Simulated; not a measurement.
# Ga4, a composed functional: a self-consistent calculation at fixed positions

Program: an electronic-structure code (development build), plane waves with its own PAW datasets. The cell matches entry 9008085 of the Crystallography Open Database, at 1.022 times its volume per atom.

## Input

Lengths are in Å, energies in eV and positions fractional. Keys for the starting density, mixing and convergence are left out.

```yaml
crystal:
  lattice:
    - [2.27836349, 3.85906317, 0.0]
    - [2.27836349, -3.85906317, 0.0]
    - [0.0, 0.0, -4.55773444]
  atoms:
    - { symbol: Ga, position: [0.1549, 0.8451, 0.919] }
    - { symbol: Ga, position: [0.3451, 0.6549, 0.419] }
    - { symbol: Ga, position: [0.8451, 0.1549, 0.081] }
    - { symbol: Ga, position: [0.6549, 0.3451, 0.581] }
kpoints:
  mp_grid: { grid: [5, 5, 4], shift: [0.5, 0.5, 0.0] }
magnetization:
  spin_polarized: false
scf:
  occupations: { method: fermi_dirac }
  lower_state_search: "off"
hamiltonian:
  pseudopotentials: { kind: paw }
  xc: { exchange: { pbe: 0.52, rpbe: 0.48 }, correlation: lyp }
basis:
  ecutwfc: 420
```

## Result

- Free energy: -15143.3754 eV per cell, -3785.8438 eV per atom (its zero depends on the PAW datasets)
- Energy extrapolated to zero smearing: -15143.3610 eV per cell
- Valence electrons: 52
- k-points at the start of the run: 27
- Spin: not polarised

Electrons near each atom are the smooth valence density's integral over a sphere (radii in Å: Ga 1.40). The spheres may overlap, only waves up to 11 Å⁻¹ are summed, and the values aren't ionic charges.

| Atom | Electrons |
|---|---|
| Ga 1 | 12.02 |
| Ga 2 | 12.02 |
| Ga 3 | 12.02 |
| Ga 4 | 12.02 |

Long-wave Fourier components of the smooth valence density, as its integral over the cell times exp(-iG·r), in electrons:

| h k l | d, Å | Re | Im |
|---|---|---|---|
| 1 -1 0 | 3.859 | -15.0 | 0.00 |
| 0 1 1 | 2.974 | 17.8 | 0.00 |
| 0 1 -1 | 2.974 | 17.8 | 0.00 |
| 1 0 1 | 2.974 | 17.8 | 0.00 |
| 1 0 -1 | 2.974 | 17.8 | 0.00 |
| 1 -1 1 | 2.945 | 16.3 | 0.00 |
| 1 -1 -1 | 2.945 | -16.3 | 0.00 |
| 0 0 2 | 2.279 | 16.1 | 0.00 |
| 1 1 0 | 2.278 | 30.6 | 0.00 |
| 1 -2 1 | 2.010 | -23.6 | 0.00 |
| 1 -2 -1 | 2.010 | -23.6 | 0.00 |
| 2 -1 1 | 2.010 | -23.6 | 0.00 |
| 2 -1 -1 | 2.010 | -23.6 | 0.00 |
| 0 1 2 | 1.971 | -19.2 | 0.00 |

This state isn't known to be the ground state.
